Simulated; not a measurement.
# Ru4Pu2, r2SCAN with spin-orbit coupling: a self-consistent calculation at fixed positions

Program: an electronic-structure code (development build), plane waves with its own PAW datasets. The cell matches entry 1522327 of the Crystallography Open Database, at 1.018 times its volume per atom.

## Input

Lengths are in Å, energies in eV and positions fractional. Keys for the starting density, mixing and convergence are left out.

```yaml
crystal:
  lattice:
    - [0.0, 3.758622, 3.758622]
    - [3.758622, 0.0, 3.758622]
    - [3.758622, 3.758622, 0.0]
  atoms:
    - { symbol: Ru, position: [0.625, 0.625, 0.625] }
    - { symbol: Ru, position: [0.125, 0.625, 0.625] }
    - { symbol: Ru, position: [0.625, 0.625, 0.125] }
    - { symbol: Ru, position: [0.625, 0.125, 0.625] }
    - { symbol: Pu, position: [0.0, 0.0, 0.0] }
    - { symbol: Pu, position: [0.25, 0.25, 0.25] }
kpoints:
  mp_grid: { grid: [4, 4, 4], shift: [0.0, 0.0, 0.0] }
magnetization:
  noncollinear: true
  spin_orbit: true
scf:
  occupations: { method: fermi_dirac }
hamiltonian:
  pseudopotentials: { kind: paw_fr }
  xc: r2scan
basis:
  ecutwfc: 500
```

## Result

- Free energy: -53637.0573 eV per cell, -8939.5096 eV per atom (its zero depends on the PAW datasets)
- Energy extrapolated to zero smearing: -53636.8230 eV per cell
- Valence electrons: 96
- k-points at the start of the run: 8
- Spin: spinor wavefunctions, with every site's spin moment under 0.01 μB

Electrons near each atom are the smooth valence density's integral over a sphere (radii in Å: Ru 1.40, Pu 1.40). The spheres may overlap, only waves up to 11 Å⁻¹ are summed, and the values aren't ionic charges.

| Atom | Electrons |
|---|---|
| Ru 1 | 15.31 |
| Ru 2 | 15.31 |
| Ru 3 | 15.31 |
| Ru 4 | 15.31 |
| Pu 5 | 13.26 |
| Pu 6 | 13.26 |

Long-wave Fourier components of the smooth valence density, as the integral over the cell of the density times exp(-iG·r), in electrons:

| h k l | d, Å | Re | Im |
|---|---|---|---|
| 0 0 1 | 4.340 | -6.85 | 6.85 |
| 0 1 0 | 4.340 | -6.85 | 6.85 |
| 1 0 0 | 4.340 | -6.85 | 6.85 |
| 1 1 1 | 4.340 | -6.85 | -6.85 |
| 0 1 -1 | 2.658 | 12.1 | 0.00 |
| 1 0 -1 | 2.658 | 12.1 | 0.00 |
| 1 1 2 | 2.658 | 12.1 | 0.00 |
| 1 2 1 | 2.658 | 12.1 | 0.00 |
| 1 -1 0 | 2.658 | 12.1 | 0.00 |
| 2 1 1 | 2.658 | 12.1 | 0.00 |
| 0 1 2 | 2.267 | 14.4 | 14.4 |
| 0 2 1 | 2.267 | 14.4 | 14.4 |
| 1 0 2 | 2.267 | 14.4 | 14.4 |
| 1 1 -1 | 2.267 | 14.4 | -14.4 |

This state isn't known to be the ground state. An open f shell has many self-consistent states, and a run often ends in a higher one.
